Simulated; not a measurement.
# YNb6Sn6, r2SCAN: a self-consistent calculation at fixed positions

Program: an electronic-structure code (development build), plane waves with its own PAW datasets. The cell is strained, with displaced atoms. It was generated, and needn't be a real material.

## Input

Lengths are in Å, energies in eV and positions fractional. Keys for the starting density, mixing and convergence are left out.

```yaml
crystal:
  lattice:
    - [2.887112, 5.009913, -0.00561]
    - [-2.899451, 5.017037, -0.02159]
    - [0.026404, -0.025947, 9.483961]
  atoms:
    - { symbol: "Y", position: [0.97921, 0.024497, 0.505035] }
    - { symbol: Nb, position: [0.490064, 0.513314, 0.250645] }
    - { symbol: Nb, position: [0.51331, 0.999813, 0.237461] }
    - { symbol: Nb, position: [0.011209, 0.49773, 0.248003] }
    - { symbol: Nb, position: [0.984569, 0.500483, 0.755374] }
    - { symbol: Nb, position: [0.496869, 0.011239, 0.741705] }
    - { symbol: Nb, position: [0.505134, 0.518722, 0.747372] }
    - { symbol: Sn, position: [0.952031, 0.011522, 0.17386] }
    - { symbol: Sn, position: [0.973158, 0.013949, 0.829169] }
    - { symbol: Sn, position: [0.659929, 0.717858, 0.998807] }
    - { symbol: Sn, position: [0.348157, 0.327348, 0.00765] }
    - { symbol: Sn, position: [0.618587, 0.693182, 0.504796] }
    - { symbol: Sn, position: [0.380856, 0.320303, 0.504164] }
kpoints:
  mp_grid: { grid: [4, 4, 2], shift: [0.5, 0.0, 0.5] }
magnetization:
  spin_polarized: false
scf:
  occupations: { method: cold, width: 0.0307 }
  lower_state_search: "off"
hamiltonian:
  pseudopotentials: { kind: paw }
  xc: r2scan
basis:
  ecutwfc: 500
```

## Result

- Free energy: -67476.2013 eV per cell, -5190.4770 eV per atom (its zero depends on the PAW datasets)
- Energy extrapolated to zero smearing: -67476.2015 eV per cell
- Valence electrons: 173
- k-points at the start of the run: 16
- Spin: not polarised

Electrons near each atom are the smooth valence density's integral over a sphere (radii in Å: Y 1.40, Nb 1.40, Sn 1.40). The spheres may overlap, only waves up to 11 Å⁻¹ are summed, and the values aren't ionic charges.

| Atom | Electrons |
|---|---|
| Y 1 | 8.83 |
| Nb 2 | 11.40 |
| Nb 3 | 11.52 |
| Nb 4 | 11.33 |
| Nb 5 | 11.35 |
| Nb 6 | 11.46 |
| Nb 7 | 11.43 |
| Sn 8 | 12.44 |
| Sn 9 | 12.39 |
| Sn 10 | 12.49 |
| Sn 11 | 12.47 |
| Sn 12 | 12.55 |
| Sn 13 | 12.54 |

Long-wave Fourier components of the smooth valence density, as its integral over the cell times exp(-iG·r), in electrons:

| h k l | d, Å | Re | Im |
|---|---|---|---|
| 0 0 1 | 9.484 | 2.90 | 0.42 |
| 0 1 0 | 5.017 | -5.92 | -0.40 |
| 1 1 0 | 5.013 | -10.7 | 5.02 |
| 1 0 0 | 5.006 | -19.4 | 7.18 |
| 0 0 2 | 4.742 | -19.5 | -4.84 |
| 0 1 -1 | 4.449 | 3.95 | 0.90 |
| 1 1 -1 | 4.442 | -8.63 | 3.28 |
| 1 0 1 | 4.431 | 5.61 | 1.90 |
| 1 0 -1 | 4.424 | 7.29 | 1.55 |
| 1 1 1 | 4.422 | 1.21 | 3.72 |
| 0 1 1 | 4.421 | 3.52 | 1.18 |
| 0 1 -2 | 3.459 | -0.95 | 1.77 |
| 1 1 -2 | 3.454 | -7.47 | -1.36 |
| 1 0 2 | 3.446 | -11.7 | 1.97 |

This state isn't known to be the ground state.
